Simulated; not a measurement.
# Ni2F4, PBE +U: a self-consistent calculation at fixed positions

Program: an electronic-structure code (development build), plane waves with its own PAW datasets. The cell is a known structure type with other elements put in, at an estimated volume. It was generated, and needn't be a real material.

## Input

Lengths are in Å, energies in eV and positions fractional. Keys for the starting density, mixing and convergence are left out.

```yaml
crystal:
  lattice:
    - [4.7668148, 0.0, 0.0]
    - [0.0, 4.7668148, 0.0]
    - [0.0, 0.0, 3.1334737]
  atoms:
    - { symbol: Ni, position: [0.0, 0.0, 0.0], spin: -0.05 }
    - { symbol: Ni, position: [0.5, 0.5, 0.5], spin: 0.05 }
    - { symbol: F, position: [0.304, 0.304, 0.0] }
    - { symbol: F, position: [0.696, 0.696, 0.0] }
    - { symbol: F, position: [0.804, 0.196, 0.5] }
    - { symbol: F, position: [0.196, 0.804, 0.5] }
kpoints:
  mp_grid: { grid: [4, 4, 6], shift: [0.0, 0.0, 0.0] }
magnetization:
  spin_polarized: true
scf:
  occupations: { method: fermi_dirac, width: 0.0158 }
hamiltonian:
  pseudopotentials: { kind: paw }
  xc: pbe
  hubbard:
    projectors: all-electron-ortho-atomic
    sites: [{ species: Ni, l: d, u_eff: 5.7 }]
basis:
  ecutwfc: 420
```

## Result

- Free energy: -14910.6974 eV per cell, -2485.1162 eV per atom (its zero depends on the PAW datasets)
- Valence electrons: 64
- Spin: collinear
- Total spin moment of the cell: about 0.0 μB

Electrons near each atom are the smooth valence density's integral over a sphere (radii in Å: Ni 1.38, F 0.96). The spheres may overlap, only waves up to 11 Å⁻¹ are summed, and the values aren't ionic charges. The spin moments are the program's own, from other spheres that don't overlap.

| Atom | Electrons | Spin moment, μB |
|---|---|---|
| Ni 1 | 17.35 | -1.76 |
| Ni 2 | 17.35 | 1.76 |
| F 3 | 6.74 | 0.03 |
| F 4 | 6.74 | 0.03 |
| F 5 | 6.74 | -0.03 |
| F 6 | 6.74 | -0.03 |

Long-wave Fourier components of the smooth valence density, as its integral over the cell times exp(-iG·r), in electrons:

| h k l | d, Å | Re | Im |
|---|---|---|---|
| 1 1 0 | 3.371 | 30.5 | 0.00 |
| 1 -1 0 | 3.371 | 30.5 | 0.00 |
| 0 1 1 | 2.618 | 18.3 | 0.00 |
| 0 1 -1 | 2.618 | 18.3 | 0.00 |
| 1 0 1 | 2.618 | 18.3 | 0.00 |
| 1 0 -1 | 2.618 | 18.3 | 0.00 |
| 0 2 0 | 2.383 | 9.13 | 0.00 |
| 2 0 0 | 2.383 | 9.13 | 0.00 |
| 1 1 1 | 2.295 | -16.2 | 0.00 |
| 1 1 -1 | 2.295 | -16.2 | 0.00 |
| 1 -1 1 | 2.295 | 16.2 | 0.00 |
| 1 -1 -1 | 2.295 | 16.2 | 0.00 |
| 1 2 0 | 2.132 | 10.1 | 0.00 |
| 1 -2 0 | 2.132 | -10.1 | 0.00 |

This state isn't known to be the ground state.
